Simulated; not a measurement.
# Ni2SmGa2, r2SCAN: a self-consistent calculation at fixed positions

Program: an electronic-structure code (development build), plane waves with its own PAW datasets. The cell is a known structure type with other elements put in, at an estimated volume. It was generated, and needn't be a real material.

## Input

Lengths are in Å, energies in eV and positions fractional. Keys for the starting density, mixing and convergence are left out.

```yaml
crystal:
  lattice:
    - [0.0, 3.924953, 0.0]
    - [3.924953, 0.0, 0.0]
    - [1.962476, 1.962476, -4.708641]
  atoms:
    - { symbol: Ni, position: [0.75, 0.25, 0.5] }
    - { symbol: Ni, position: [0.25, 0.75, 0.5] }
    - { symbol: Sm, position: [0.0, 0.0, 0.0] }
    - { symbol: Ga, position: [0.375, 0.375, 0.25] }
    - { symbol: Ga, position: [0.625, 0.625, 0.75] }
kpoints:
  mp_grid: { grid: [5, 5, 4], shift: [0.5, 0.5, 0.0] }
magnetization:
  spin_polarized: false
scf:
  occupations: { method: cold, width: 0.1567 }
hamiltonian:
  pseudopotentials: { kind: paw }
  xc: r2scan
basis:
  ecutwfc: 500
```

## Result

- Free energy: -27526.1826 eV per cell, -5505.2365 eV per atom (its zero depends on the PAW datasets)
- Energy extrapolated to zero smearing: -27526.2053 eV per cell
- Valence electrons: 78
- k-points at the start of the run: 51 (the crystal's symmetry wasn't imposed)
- Spin: not polarised

Electrons near each atom are the smooth valence density's integral over a sphere (radii in Å: Ni 1.38, Sm 1.40, Ga 1.40). The spheres may overlap, only waves up to 11 Å⁻¹ are summed, and the values aren't ionic charges.

| Atom | Electrons |
|---|---|
| Ni 1 | 18.03 |
| Ni 2 | 18.03 |
| Sm 3 | 13.84 |
| Ga 4 | 12.77 |
| Ga 5 | 12.77 |

Long-wave Fourier components of the smooth valence density, as its integral over the cell times exp(-iG·r), in electrons:

| h k l | d, Å | Re | Im |
|---|---|---|---|
| 0 0 1 | 4.709 | -19.9 | 0.00 |
| 0 1 0 | 3.623 | -3.96 | 0.00 |
| 1 0 0 | 3.623 | -3.97 | 0.00 |
| 0 1 1 | 3.623 | -3.96 | 0.00 |
| 1 0 1 | 3.623 | -3.97 | 0.00 |
| 1 -1 0 | 2.775 | -0.86 | 0.00 |
| 1 1 1 | 2.775 | -0.86 | 0.00 |
| 0 1 -1 | 2.451 | 18.3 | 0.00 |
| 1 0 -1 | 2.451 | 18.2 | 0.00 |
| 0 1 2 | 2.451 | 18.3 | 0.00 |
| 1 0 2 | 2.451 | 18.2 | 0.00 |
| 1 1 0 | 2.391 | 30.6 | 0.00 |
| 1 -1 1 | 2.391 | 30.6 | 0.00 |
| 1 -1 -1 | 2.391 | 30.6 | 0.00 |

This state isn't known to be the ground state.
